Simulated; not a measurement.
# GdPt3, HSE06: a self-consistent calculation at fixed positions

Program: an electronic-structure code (development build), plane waves with its own PAW datasets. The cell is a known structure type with other elements put in, at an estimated volume. It was generated, and needn't be a real material.

## Input

Lengths are in Å, energies in eV and positions fractional. Keys for the starting density, mixing and convergence are left out.

```yaml
crystal:
  lattice:
    - [4.050948, 0.0, 0.0]
    - [0.0, 4.050948, 0.0]
    - [0.0, 0.0, 4.050948]
  atoms:
    - { symbol: Gd, position: [0.0, 0.0, 0.0] }
    - { symbol: Pt, position: [0.0, 0.5, 0.5] }
    - { symbol: Pt, position: [0.5, 0.0, 0.5] }
    - { symbol: Pt, position: [0.5, 0.5, 0.0] }
kpoints:
  mp_grid: { grid: [3, 3, 3], shift: [0, 0, 0] }
magnetization:
  spin_polarized: false
scf:
  occupations: { method: fermi_dirac }
hamiltonian:
  pseudopotentials: { kind: paw }
  xc: hse06
basis:
  ecutwfc: 420
```

## Result

The hybrid ran on the mesh above. Its free energy and density were then corrected to a 5×5×5 mesh, by adding the change that a PBE run showed between the two meshes.

- Free energy: -46903.9456 eV per cell, -11725.9864 eV per atom (its zero depends on the PAW datasets)
- Valence electrons: 72
- Spin: not polarised

Electrons near each atom are the smooth valence density's integral over a sphere (radii in Å: Gd 1.40, Pt 1.40). The spheres may overlap, only waves up to 11 Å⁻¹ are summed, and the values aren't ionic charges.

| Atom | Electrons |
|---|---|
| Gd 1 | 16.14 |
| Pt 2 | 17.12 |
| Pt 3 | 17.12 |
| Pt 4 | 17.12 |

Long-wave Fourier components of the smooth valence density, as its integral over the cell times exp(-iG·r), in electrons:

| h k l | d, Å | Re | Im |
|---|---|---|---|
| 0 0 1 | 4.051 | -0.52 | 0.00 |
| 0 1 0 | 4.051 | -0.52 | 0.00 |
| 1 0 0 | 4.051 | -0.52 | 0.00 |
| 0 1 1 | 2.865 | -0.32 | 0.00 |
| 0 1 -1 | 2.865 | -0.32 | 0.00 |
| 1 0 1 | 2.865 | -0.32 | 0.00 |
| 1 0 -1 | 2.865 | -0.32 | 0.00 |
| 1 1 0 | 2.865 | -0.32 | 0.00 |
| 1 -1 0 | 2.865 | -0.32 | 0.00 |
| 1 1 1 | 2.339 | 32.6 | 0.00 |
| 1 1 -1 | 2.339 | 32.6 | 0.00 |
| 1 -1 1 | 2.339 | 32.6 | 0.00 |
| 1 -1 -1 | 2.339 | 32.6 | 0.00 |
| 0 0 2 | 2.026 | 26.2 | 0.00 |

A later search on this cell and these settings reached a state 55 meV per atom lower, so the state above isn't the ground state.
